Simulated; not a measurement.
# ZrB, r2SCAN: a self-consistent calculation at fixed positions

Program: an electronic-structure code (development build), plane waves with its own PAW datasets. The cell matches entry 9008776 of the Crystallography Open Database, at 0.981 times its volume per atom.

## Input

Lengths are in Å, energies in eV and positions fractional. Keys for the starting density, mixing and convergence are left out.

```yaml
crystal:
  lattice:
    - [0.0, 2.309805, 2.309805]
    - [2.309805, 0.0, 2.309805]
    - [2.309805, 2.309805, 0.0]
  atoms:
    - { symbol: Zr, position: [0.0, 0.0, 0.0] }
    - { symbol: B, position: [0.5, 0.5, 0.5] }
kpoints:
  mp_grid: { grid: [7, 7, 7], shift: [0.0, 0.0, 0.0] }
magnetization:
  spin_polarized: false
scf:
  occupations: { method: fermi_dirac, width: 0.1135 }
  lower_state_search: "off"
hamiltonian:
  pseudopotentials: { kind: paw }
  xc: r2scan
basis:
  ecutwfc: 500
```

## Result

- Free energy: -4351.9092 eV per cell, -2175.9546 eV per atom (its zero depends on the PAW datasets)
- Energy extrapolated to zero smearing: -4351.8835 eV per cell
- Valence electrons: 15
- k-points at the start of the run: 20
- Spin: not polarised

Electrons near each atom are the smooth valence density's integral over a sphere (radii in Å: Zr 1.40, B 1.15). The spheres may overlap, only waves up to 11 Å⁻¹ are summed, and the values aren't ionic charges.

| Atom | Electrons |
|---|---|
| Zr 1 | 10.56 |
| B 2 | 3.11 |

Long-wave Fourier components of the smooth valence density, as its integral over the cell times exp(-iG·r), in electrons:

| h k l | d, Å | Re | Im |
|---|---|---|---|
| 0 0 1 | 2.667 | 3.95 | 0.00 |
| 0 1 0 | 2.667 | 3.95 | 0.00 |
| 1 0 0 | 2.667 | 3.95 | 0.00 |
| 1 1 1 | 2.667 | 3.95 | 0.00 |
| 0 1 1 | 2.310 | 4.94 | 0.00 |
| 1 0 1 | 2.310 | 4.94 | 0.00 |
| 1 1 0 | 2.310 | 4.94 | 0.00 |
| 0 1 -1 | 1.633 | 2.05 | 0.00 |
| 1 0 -1 | 1.633 | 2.05 | 0.00 |
| 1 1 2 | 1.633 | 2.05 | 0.00 |
| 1 2 1 | 1.633 | 2.05 | 0.00 |
| 1 -1 0 | 1.633 | 2.05 | 0.00 |
| 2 1 1 | 1.633 | 2.05 | 0.00 |
| 0 1 2 | 1.393 | 1.07 | 0.00 |

This state isn't known to be the ground state.
